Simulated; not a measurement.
# Ti2O4, B3LYP: a self-consistent calculation at fixed positions

Program: an electronic-structure code (development build), plane waves with its own PAW datasets. The cell is strained, with displaced atoms. It was generated, and needn't be a real material.

## Input

Lengths are in Å, energies in eV and positions fractional. Keys for the starting density, mixing and convergence are left out.

```yaml
crystal:
  lattice:
    - [-1.9453647, 1.93560838, 4.88983787]
    - [1.93613103, -1.96944613, 4.89961741]
    - [1.9334222, 1.95750363, -4.90328758]
  atoms:
    - { symbol: Ti, position: [0.01097176, 0.00953259, 0.01203731], spin: 1.0 }
    - { symbol: Ti, position: [0.75171364, 0.23295051, 0.50421238], spin: 1.0 }
    - { symbol: O, position: [0.17219689, 0.16554465, 0.97730708], spin: 0.0 }
    - { symbol: O, position: [0.93410882, 0.42569742, 0.50494221], spin: 0.0 }
    - { symbol: O, position: [0.58520952, 0.06792911, 0.51371897], spin: 0.0 }
    - { symbol: O, position: [0.83815242, 0.815919, 0.00058083], spin: 0.0 }
kpoints:
  mp_grid: { grid: [3, 3, 4], shift: [0, 0, 0] }
magnetization:
  spin_polarized: true
scf:
  occupations: { method: methfessel_paxton, width: 0.0589 }
hamiltonian:
  pseudopotentials: { kind: paw }
  xc: b3lyp
basis:
  ecutwfc: 420
```

## Result

The hybrid ran on the mesh above. Its free energy and density were then corrected to a 5×5×7 mesh, by adding the change that a BLYP run showed between the two meshes.

- Free energy: -7293.6611 eV per cell, -1215.6102 eV per atom (its zero depends on the PAW datasets)
- Valence electrons: 48
- k-points at the start of the run: 19
- Spin: collinear, with every site's spin moment under 0.01 μB

Electrons near each atom are the smooth valence density's integral over a sphere (radii in Å: Ti 1.40, O 0.95). The spheres may overlap, only waves up to 11 Å⁻¹ are summed, and the values aren't ionic charges.

| Atom | Electrons |
|---|---|
| Ti 1 | 12.44 |
| Ti 2 | 12.37 |
| O 3 | 5.91 |
| O 4 | 5.81 |
| O 5 | 5.94 |
| O 6 | 5.84 |

Long-wave Fourier components of the smooth valence density, as its integral over the cell times exp(-iG·r), in electrons:

| h k l | d, Å | Re | Im |
|---|---|---|---|
| 1 1 -1 | 4.895 | 0.30 | -1.16 |
| 0 1 -1 | 3.626 | 10.6 | 12.1 |
| 1 0 0 | 3.609 | 13.4 | 11.9 |
| 1 0 -1 | 3.601 | 12.4 | -12.8 |
| 0 1 0 | 3.596 | 13.5 | -12.5 |
| 1 -1 0 | 2.753 | 0.03 | 0.64 |
| 0 0 1 | 2.736 | -0.04 | 0.76 |
| 1 2 -2 | 2.509 | -0.81 | 1.99 |
| 2 1 -2 | 2.497 | -2.43 | -0.93 |
| 2 1 -1 | 2.492 | -0.81 | 1.59 |
| 1 2 -1 | 2.492 | -2.93 | -2.66 |
| 2 2 -2 | 2.447 | 7.82 | 0.93 |
| 0 2 -1 | 2.403 | 1.79 | 0.43 |
| 2 0 -1 | 2.396 | 2.87 | 0.54 |

This state isn't known to be the ground state. A hybrid can settle in a wrong state on a partly filled d or f shell, so these values are doubtful.
